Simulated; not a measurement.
# O6V2Cu2, PBE +U: a self-consistent calculation at fixed positions

Program: an electronic-structure code (development build), plane waves with its own PAW datasets. The cell matches entry 1526340 of the Crystallography Open Database, at 1.050 times its volume per atom.

## Input

Lengths are in Å, energies in eV and positions fractional. Keys for the starting density, mixing and convergence are left out.

```yaml
crystal:
  lattice:
    - [7.45781487, 4.93139693, 0.0]
    - [2.63249156, -4.93139693, 0.0]
    - [-2.44530282, 1.16529564, 4.19691994]
  atoms:
    - { symbol: O, position: [0.2897, 0.0649, 0.9717], spin: 0.6 }
    - { symbol: O, position: [0.7897, 0.5649, 0.9717], spin: 0.6 }
    - { symbol: V, position: [0.07275, 0.13595, 0.852], spin: -4.0 }
    - { symbol: V, position: [0.57275, 0.63595, 0.852], spin: -4.0 }
    - { symbol: O, position: [0.3874, 0.6238, 0.5628], spin: 0.6 }
    - { symbol: O, position: [0.8874, 0.1238, 0.5628], spin: 0.6 }
    - { symbol: O, position: [0.02065, 0.25275, 0.2073], spin: 0.6 }
    - { symbol: O, position: [0.52065, 0.75275, 0.2073], spin: 0.6 }
    - { symbol: Cu, position: [0.3252, 0.8962, 0.3612], spin: 0.0 }
    - { symbol: Cu, position: [0.8252, 0.3962, 0.3612], spin: 0.0 }
kpoints:
  mp_grid: { grid: [2, 4, 4], shift: [0.0, 0.5, 0.5] }
magnetization:
  spin_polarized: true
scf:
  occupations: { method: fermi_dirac }
  lower_state_search: "off"
hamiltonian:
  pseudopotentials: { kind: paw }
  xc: pbe
  hubbard:
    projectors: all-electron-ortho-atomic
    sites:
      - { species: Cu, l: d, u_eff: 2.91 }
      - { species: V, l: d, u_eff: 6.69 }
basis:
  ecutwfc: 420
```

## Result

- Free energy: -22457.6998 eV per cell, -2245.7700 eV per atom (its zero depends on the PAW datasets)
- Valence electrons: 100
- Spin: collinear
- Total spin moment of the cell: about 0.0 μB

Electrons near each atom are the smooth valence density's integral over a sphere (radii in Å: O 0.95, V 1.40, Cu 1.40). The spheres may overlap, only waves up to 11 Å⁻¹ are summed, and the values aren't ionic charges. The spin moments are the program's own, from other spheres that don't overlap.

| Atom | Electrons | Spin moment, μB |
|---|---|---|
| O 1 | 5.38 | 0.64 |
| O 2 | 5.38 | 0.64 |
| V 3 | 12.55 | -1.40 |
| V 4 | 12.55 | -1.40 |
| O 5 | 5.50 | 0.52 |
| O 6 | 5.50 | 0.52 |
| O 7 | 5.51 | 0.51 |
| O 8 | 5.51 | 0.51 |
| Cu 9 | 17.89 | 0.26 |
| Cu 10 | 17.89 | 0.26 |

Long-wave Fourier components of the smooth valence density, as the integral over the cell of the density times exp(-iG·r), in electrons:

| h k l | d, Å | Re | Im |
|---|---|---|---|
| 1 -1 0 | 4.752 | -7.39 | 4.63 |
| 0 0 1 | 4.197 | -5.64 | -13.5 |
| 1 1 -1 | 4.157 | 0.49 | -5.13 |
| 2 0 0 | 4.156 | -4.44 | 23.7 |
| 1 1 0 | 3.808 | 12.9 | -67.9 |
| 2 0 -1 | 3.685 | -12.8 | -42.8 |
| 1 -1 1 | 3.670 | 20.9 | 31.1 |
| 1 -1 -1 | 2.796 | 33.8 | -32.9 |
| 0 2 -1 | 2.766 | -40.3 | -26.6 |
| 3 -1 0 | 2.718 | 35.3 | -3.17 |
| 2 0 1 | 2.534 | 29.9 | -13.7 |
| 3 1 -1 | 2.521 | -26.5 | -8.73 |
| 1 1 -2 | 2.497 | -36.8 | 7.26 |
| 0 2 0 | 2.435 | 2.84 | -1.27 |

This state isn't known to be the ground state.
